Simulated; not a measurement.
# I2Li2O4H8, r2SCAN: a self-consistent calculation at fixed positions

Program: an electronic-structure code (development build), plane waves with its own PAW datasets. The cell comes from a database entry, at a slightly scaled volume.

## Input

Lengths are in Å, energies in eV and positions fractional. Keys for the starting density, mixing and convergence are left out.

```yaml
crystal:
  lattice:
    - [5.513552, 0.0, 0.0]
    - [2.700346, 6.367809, 0.0]
    - [1.136253, 3.123032, 6.213148]
  atoms:
    - { symbol: I, position: [0.25309, 0.13252, 0.22338] }
    - { symbol: I, position: [0.74691, 0.86748, 0.77662] }
    - { symbol: Li, position: [0.297, 0.406, 0.48] }
    - { symbol: Li, position: [0.703, 0.594, 0.52] }
    - { symbol: O, position: [0.985, 0.7067, 0.308] }
    - { symbol: O, position: [0.015, 0.2933, 0.692] }
    - { symbol: O, position: [0.606, 0.4825, 0.3072] }
    - { symbol: O, position: [0.394, 0.5175, 0.6928] }
    - { symbol: H, position: [0.979161, 0.710554, 0.167861] }
    - { symbol: H, position: [0.020839, 0.289446, 0.832139] }
    - { symbol: H, position: [0.071801, 0.81468, 0.287168] }
    - { symbol: H, position: [0.928199, 0.18532, 0.712832] }
    - { symbol: H, position: [0.564661, 0.62891, 0.172618] }
    - { symbol: H, position: [0.435339, 0.37109, 0.827382] }
    - { symbol: H, position: [0.72709, 0.363156, 0.263887] }
    - { symbol: H, position: [0.27291, 0.636844, 0.736113] }
kpoints:
  mp_grid: { grid: [4, 3, 3], shift: [0.0, 0.5, 0.0] }
magnetization:
  spin_polarized: false
scf:
  occupations: { method: fermi_dirac, width: 0.0491 }
  lower_state_search: "off"
hamiltonian:
  pseudopotentials: { kind: paw }
  xc: r2scan
basis:
  ecutwfc: 500
```

## Result

- Free energy: -17876.3017 eV per cell, -1117.2689 eV per atom (its zero depends on the PAW datasets)
- Energy extrapolated to zero smearing: -17876.3017 eV per cell
- Valence electrons: 72
- k-points at the start of the run: 19
- Spin: not polarised

Electrons near each atom are the smooth valence density's integral over a sphere (radii in Å: I 1.40, Li 1.40, O 0.95, H 0.66). The spheres may overlap, only waves up to 11 Å⁻¹ are summed, and the values aren't ionic charges.

| Atom | Electrons |
|---|---|
| I 1 | 15.13 |
| I 2 | 15.13 |
| Li 3 | 3.00 |
| Li 4 | 3.00 |
| O 5 | 6.02 |
| O 6 | 6.02 |
| O 7 | 6.01 |
| O 8 | 6.01 |
| H 9 | 1.01 |
| H 10 | 1.01 |
| H 11 | 1.01 |
| H 12 | 1.01 |
| H 13 | 1.01 |
| H 14 | 1.01 |
| H 15 | 1.00 |
| H 16 | 1.00 |

Long-wave Fourier components of the smooth valence density, as its integral over the cell times exp(-iG·r), in electrons:

| h k l | d, Å | Re | Im |
|---|---|---|---|
| 0 0 1 | 6.213 | -7.05 | 0.00 |
| 0 1 0 | 5.689 | -0.41 | 0.00 |
| 0 1 1 | 5.644 | 1.43 | 0.00 |
| 1 0 0 | 5.074 | 1.65 | 0.00 |
| 1 1 0 | 4.729 | -14.4 | 0.00 |
| 1 1 1 | 4.614 | -17.0 | 0.00 |
| 1 0 -1 | 3.985 | 17.0 | 0.00 |
| 1 0 1 | 3.877 | -16.5 | 0.00 |
| 0 1 -1 | 3.488 | 17.1 | 0.00 |
| 0 1 2 | 3.457 | -16.8 | 0.00 |
| 1 2 1 | 3.348 | 0.84 | 0.00 |
| 1 -1 -1 | 3.271 | 30.2 | 0.00 |
| 1 1 -1 | 3.257 | 6.28 | 0.00 |
| 1 -1 0 | 3.249 | 24.0 | 0.00 |

This state isn't known to be the ground state.
